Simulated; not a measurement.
# Hf2Sn2Se2ErAg2, PBEsol: a self-consistent calculation at fixed positions

Program: an electronic-structure code (development build), plane waves with its own PAW datasets. The cell is a stack of two films. It was generated, and needn't be a real material.

## Input

Lengths are in Å, energies in eV and positions fractional. Keys for the starting density, mixing and convergence are left out.

```yaml
crystal:
  lattice:
    - [3.650473, -0.0208, 0.01639]
    - [0.0208, -3.641486, -0.002713]
    - [0.061939, 0.010251, 13.63744]
  atoms:
    - { symbol: Hf, position: [0.443876, 0.002541, 0.493923] }
    - { symbol: Hf, position: [0.904507, 0.544606, 0.15909] }
    - { symbol: Sn, position: [0.895882, 0.997555, 0.317692] }
    - { symbol: Sn, position: [0.398017, 0.509237, 0.320785] }
    - { symbol: Se, position: [0.419838, 0.021518, 0.086926] }
    - { symbol: Se, position: [0.893332, 0.541136, 0.561989] }
    - { symbol: Er, position: [0.274933, 0.359322, 0.810804] }
    - { symbol: Ag, position: [0.795796, 0.857027, 0.924849] }
    - { symbol: Ag, position: [0.785342, 0.802568, 0.714396] }
kpoints:
  mp_grid: { grid: [5, 5, 2], shift: [0.5, 0.5, 0.0] }
magnetization:
  spin_polarized: false
scf:
  occupations: { method: fermi_dirac }
  lower_state_search: "off"
hamiltonian:
  pseudopotentials: { kind: paw }
  xc: pbesol
basis:
  ecutwfc: 420
```

## Result

- Free energy: -80962.6567 eV per cell, -8995.8507 eV per atom (its zero depends on the PAW datasets)
- Energy extrapolated to zero smearing: -80962.3309 eV per cell
- Valence electrons: 172
- k-points at the start of the run: 26
- Spin: not polarised

Electrons near each atom are the smooth valence density's integral over a sphere (radii in Å: Hf 1.40, Sn 1.40, Se 1.40, Er 1.40, Ag 1.40). The spheres may overlap, only waves up to 11 Å⁻¹ are summed, and the values aren't ionic charges.

| Atom | Electrons |
|---|---|
| Hf 1 | 24.07 |
| Hf 2 | 24.14 |
| Sn 3 | 12.97 |
| Sn 4 | 12.95 |
| Se 5 | 15.18 |
| Se 6 | 15.39 |
| Er 7 | 20.11 |
| Ag 8 | 18.11 |
| Ag 9 | 18.33 |

Long-wave Fourier components of the smooth valence density, as its integral over the cell times exp(-iG·r), in electrons:

| h k l | d, Å | Re | Im |
|---|---|---|---|
| 0 0 1 | 13.637 | -3.74 | -2.64 |
| 0 0 2 | 6.819 | -4.88 | -3.76 |
| 0 0 3 | 4.546 | -31.9 | -5.03 |
| 1 0 0 | 3.650 | 1.24 | 17.6 |
| 0 1 0 | 3.641 | 4.25 | 19.4 |
| 1 0 1 | 3.534 | 9.38 | 2.65 |
| 0 1 -1 | 3.519 | -1.74 | -2.24 |
| 1 0 -1 | 3.518 | 12.6 | 4.84 |
| 0 1 1 | 3.517 | -8.48 | 3.98 |
| 0 0 4 | 3.409 | 1.64 | -14.0 |
| 1 0 2 | 3.230 | -4.82 | -14.0 |
| 0 1 -2 | 3.214 | 20.4 | -11.1 |
| 0 1 2 | 3.210 | 40.2 | 14.7 |
| 1 0 -2 | 3.206 | -35.9 | 10.8 |

This state isn't known to be the ground state.
